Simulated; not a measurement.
# Zr2Os, PBE: a self-consistent calculation at fixed positions

Program: an electronic-structure code (development build), plane waves with its own PAW datasets. The cell is a known structure type with other elements put in, then strained and with its atoms displaced. It was generated, and needn't be a real material.

## Input

Lengths are in Å, energies in eV and positions fractional. Keys for the starting density, mixing and convergence are left out.

```yaml
crystal:
  lattice:
    - [-0.01354, 3.424988, -0.057672]
    - [3.043577, -0.01354, -0.007869]
    - [1.527971, 1.800652, -5.790695]
  atoms:
    - { symbol: Zr, position: [0.352464, 0.321824, 0.32002] }
    - { symbol: Zr, position: [0.685293, 0.659595, 0.712409] }
    - { symbol: Os, position: [0.991827, 0.984769, 0.001835] }
kpoints:
  mp_grid: { grid: [6, 6, 3], shift: [0.5, 0.0, 0.5] }
magnetization:
  spin_polarized: false
scf:
  occupations: { method: fermi_dirac }
  lower_state_search: "off"
hamiltonian:
  pseudopotentials: { kind: paw }
  xc: pbe
basis:
  ecutwfc: 420
```

## Result

- Free energy: -19752.7593 eV per cell, -6584.2531 eV per atom (its zero depends on the PAW datasets)
- Energy extrapolated to zero smearing: -19752.7032 eV per cell
- Valence electrons: 40
- k-points at the start of the run: 54
- Spin: not polarised

Electrons near each atom are the smooth valence density's integral over a sphere (radii in Å: Zr 1.40, Os 1.40). The spheres may overlap, only waves up to 11 Å⁻¹ are summed, and the values aren't ionic charges.

| Atom | Electrons |
|---|---|
| Zr 1 | 10.11 |
| Zr 2 | 10.20 |
| Os 3 | 14.83 |

Long-wave Fourier components of the smooth valence density, as its integral over the cell times exp(-iG·r), in electrons:

| h k l | d, Å | Re | Im |
|---|---|---|---|
| 0 0 1 | 5.755 | 7.24 | 0.51 |
| 1 0 1 | 3.312 | 1.62 | 2.31 |
| 1 0 0 | 3.252 | 3.39 | 1.31 |
| 0 1 1 | 2.946 | 1.23 | 1.08 |
| 0 1 0 | 2.939 | 3.19 | 0.54 |
| 0 0 2 | 2.878 | 0.04 | 1.61 |
| 1 0 2 | 2.598 | 16.3 | -2.66 |
| 1 0 -1 | 2.513 | 16.5 | 0.31 |
| 0 1 2 | 2.390 | 14.7 | -0.65 |
| 0 1 -1 | 2.379 | 15.1 | 2.07 |
| 1 -1 0 | 2.284 | 14.2 | -1.68 |
| 1 1 1 | 2.265 | 13.9 | -0.39 |
| 1 -1 1 | 2.137 | 3.33 | 0.37 |
| 1 1 2 | 2.127 | 4.66 | 0.96 |

This state isn't known to be the ground state.
